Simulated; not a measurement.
# TiIr, a composed functional: a self-consistent calculation at fixed positions

Program: an electronic-structure code (development build), plane waves with its own PAW datasets. The cell is a known structure type with other elements put in, at an estimated volume. It was generated, and needn't be a real material.

## Input

Lengths are in Å, energies in eV and positions fractional. Keys for the starting density, mixing and convergence are left out.

```yaml
crystal:
  lattice:
    - [3.086769, 0.0, 0.0]
    - [0.0, 3.086769, 0.0]
    - [0.0, 0.0, 3.086769]
  atoms:
    - { symbol: Ti, position: [0.5, 0.5, 0.5] }
    - { symbol: Ir, position: [0.0, 0.0, 0.0] }
kpoints:
  mp_grid: { grid: [4, 4, 4], shift: [0, 0, 0] }
magnetization:
  spin_polarized: false
scf:
  occupations: { method: fermi_dirac }
hamiltonian:
  pseudopotentials: { kind: paw }
  xc:
    exchange: pbe
    correlation: pbe
    exx: [{ coeff: 0.393, omega: 0.461 }, { coeff: 0.072 }]
basis:
  ecutwfc: 420
```

## Result

The hybrid ran on the mesh above. Its free energy and density were then corrected to a 6×6×6 mesh, by adding the change that a PBE run showed between the two meshes.

- Free energy: -14438.0011 eV per cell, -7219.0005 eV per atom (its zero depends on the PAW datasets)
- Valence electrons: 29
- k-points at the start of the run: 10
- Spin: not polarised

Electrons near each atom are the smooth valence density's integral over a sphere (radii in Å: Ti 1.40, Ir 1.40). The spheres may overlap, only waves up to 11 Å⁻¹ are summed, and the values aren't ionic charges.

| Atom | Electrons |
|---|---|
| Ti 1 | 11.13 |
| Ir 2 | 16.21 |

Long-wave Fourier components of the smooth valence density, as its integral over the cell times exp(-iG·r), in electrons:

| h k l | d, Å | Re | Im |
|---|---|---|---|
| 0 0 1 | 3.087 | 2.89 | 0.00 |
| 0 1 0 | 3.087 | 2.89 | 0.00 |
| 1 0 0 | 3.087 | 2.89 | 0.00 |
| 0 1 1 | 2.183 | 11.8 | 0.00 |
| 0 1 -1 | 2.183 | 11.8 | 0.00 |
| 1 0 1 | 2.183 | 11.8 | 0.00 |
| 1 0 -1 | 2.183 | 11.8 | 0.00 |
| 1 1 0 | 2.183 | 11.8 | 0.00 |
| 1 -1 0 | 2.183 | 11.8 | 0.00 |
| 1 1 1 | 1.782 | 0.39 | 0.00 |
| 1 1 -1 | 1.782 | 0.39 | 0.00 |
| 1 -1 1 | 1.782 | 0.39 | 0.00 |
| 1 -1 -1 | 1.782 | 0.39 | 0.00 |
| 0 0 2 | 1.543 | 6.20 | 0.00 |

This state isn't known to be the ground state.
